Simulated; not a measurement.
# Li4Be4B4O12, a composed functional: a self-consistent calculation at fixed positions

Program: an electronic-structure code (development build), plane waves with its own PAW datasets. The cell is strained, with displaced atoms. It was generated, and needn't be a real material.

## Input

Lengths are in Å, energies in eV and positions fractional. Keys for the starting density, mixing and convergence are left out.

```yaml
crystal:
  lattice:
    - [2.845108, -1.516931, -5.730871]
    - [2.237254, 3.821001, 0.062134]
    - [4.247306, -2.421875, 5.67399]
  atoms:
    - { symbol: Li, position: [0.295549, 0.582355, 0.458006] }
    - { symbol: Li, position: [0.788119, 0.079587, 0.955292] }
    - { symbol: Li, position: [0.210271, 0.921145, 0.047683] }
    - { symbol: Li, position: [0.707573, 0.42104, 0.552489] }
    - { symbol: Be, position: [0.007582, 0.075272, 0.348082] }
    - { symbol: Be, position: [0.493963, 0.577773, 0.844497] }
    - { symbol: Be, position: [0.48951, 0.41754, 0.149972] }
    - { symbol: Be, position: [0.994112, 0.928323, 0.647673] }
    - { symbol: B, position: [0.405269, 0.078118, 0.675293] }
    - { symbol: B, position: [0.901559, 0.57384, 0.168058] }
    - { symbol: B, position: [0.094684, 0.434122, 0.834811] }
    - { symbol: B, position: [0.599003, 0.920522, 0.330531] }
    - { symbol: O, position: [0.465562, 0.359466, 0.66956] }
    - { symbol: O, position: [0.959216, 0.848867, 0.173713] }
    - { symbol: O, position: [0.042564, 0.147576, 0.835254] }
    - { symbol: O, position: [0.533726, 0.647944, 0.335171] }
    - { symbol: O, position: [0.033146, 0.398387, 0.292352] }
    - { symbol: O, position: [0.533335, 0.898616, 0.793207] }
    - { symbol: O, position: [0.467201, 0.105246, 0.203744] }
    - { symbol: O, position: [0.966199, 0.606434, 0.70689] }
    - { symbol: O, position: [0.304121, 0.535292, 0.960027] }
    - { symbol: O, position: [0.798602, 0.037652, 0.460721] }
    - { symbol: O, position: [0.19903, 0.975631, 0.541101] }
    - { symbol: O, position: [0.699525, 0.466179, 0.040833] }
kpoints:
  mp_grid: { grid: [3, 4, 3], shift: [0.0, 0.5, 0.5] }
magnetization:
  spin_polarized: false
scf:
  occupations: { method: fermi_dirac }
  lower_state_search: "off"
hamiltonian:
  pseudopotentials: { kind: paw }
  xc: { exchange: { rpbe: 0.73, pbe: 0.27 }, correlation: pbe }
basis:
  ecutwfc: 420
```

## Result

- Free energy: -8673.5088 eV per cell, -361.3962 eV per atom (its zero depends on the PAW datasets)
- Energy extrapolated to zero smearing: -8673.5088 eV per cell
- Valence electrons: 104
- k-points at the start of the run: 18
- Spin: not polarised

Electrons near each atom are the smooth valence density's integral over a sphere (radii in Å: Li 1.40, Be 1.31, B 1.15, O 0.95). The spheres may overlap, only waves up to 11 Å⁻¹ are summed, and the values aren't ionic charges.

| Atom | Electrons |
|---|---|
| Li 1 | 3.65 |
| Li 2 | 3.61 |
| Li 3 | 3.68 |
| Li 4 | 3.65 |
| Be 5 | 4.67 |
| Be 6 | 4.62 |
| Be 7 | 4.74 |
| Be 8 | 4.55 |
| B 9 | 5.89 |
| B 10 | 6.09 |
| B 11 | 5.81 |
| B 12 | 5.79 |
| O 13 | 6.05 |
| O 14 | 6.08 |
| O 15 | 6.02 |
| O 16 | 6.04 |
| O 17 | 6.09 |
| O 18 | 6.11 |
| O 19 | 6.08 |
| O 20 | 6.09 |
| O 21 | 5.95 |
| O 22 | 5.94 |
| O 23 | 5.93 |
| O 24 | 5.93 |

Long-wave Fourier components of the smooth valence density, as its integral over the cell times exp(-iG·r), in electrons:

| h k l | d, Å | Re | Im |
|---|---|---|---|
| 0 0 1 | 7.041 | 0.13 | 0.10 |
| 1 0 0 | 6.183 | -0.45 | 0.00 |
| 1 0 -1 | 5.708 | -6.25 | 0.19 |
| 0 1 0 | 4.427 | -0.24 | -0.09 |
| 1 0 1 | 4.017 | 6.61 | -0.54 |
| 0 1 1 | 3.785 | -2.44 | -0.22 |
| 0 1 -1 | 3.711 | -9.39 | -0.05 |
| 1 0 -2 | 3.638 | -0.79 | -0.23 |
| 1 1 0 | 3.624 | 2.31 | -0.03 |
| 1 -1 0 | 3.575 | 2.56 | -0.07 |
| 0 0 2 | 3.521 | -7.20 | -0.14 |
| 1 -1 -1 | 3.506 | -0.61 | -0.51 |
| 1 1 -1 | 3.491 | -0.62 | -0.10 |
| 2 0 -1 | 3.270 | -0.73 | 0.25 |

This state isn't known to be the ground state.
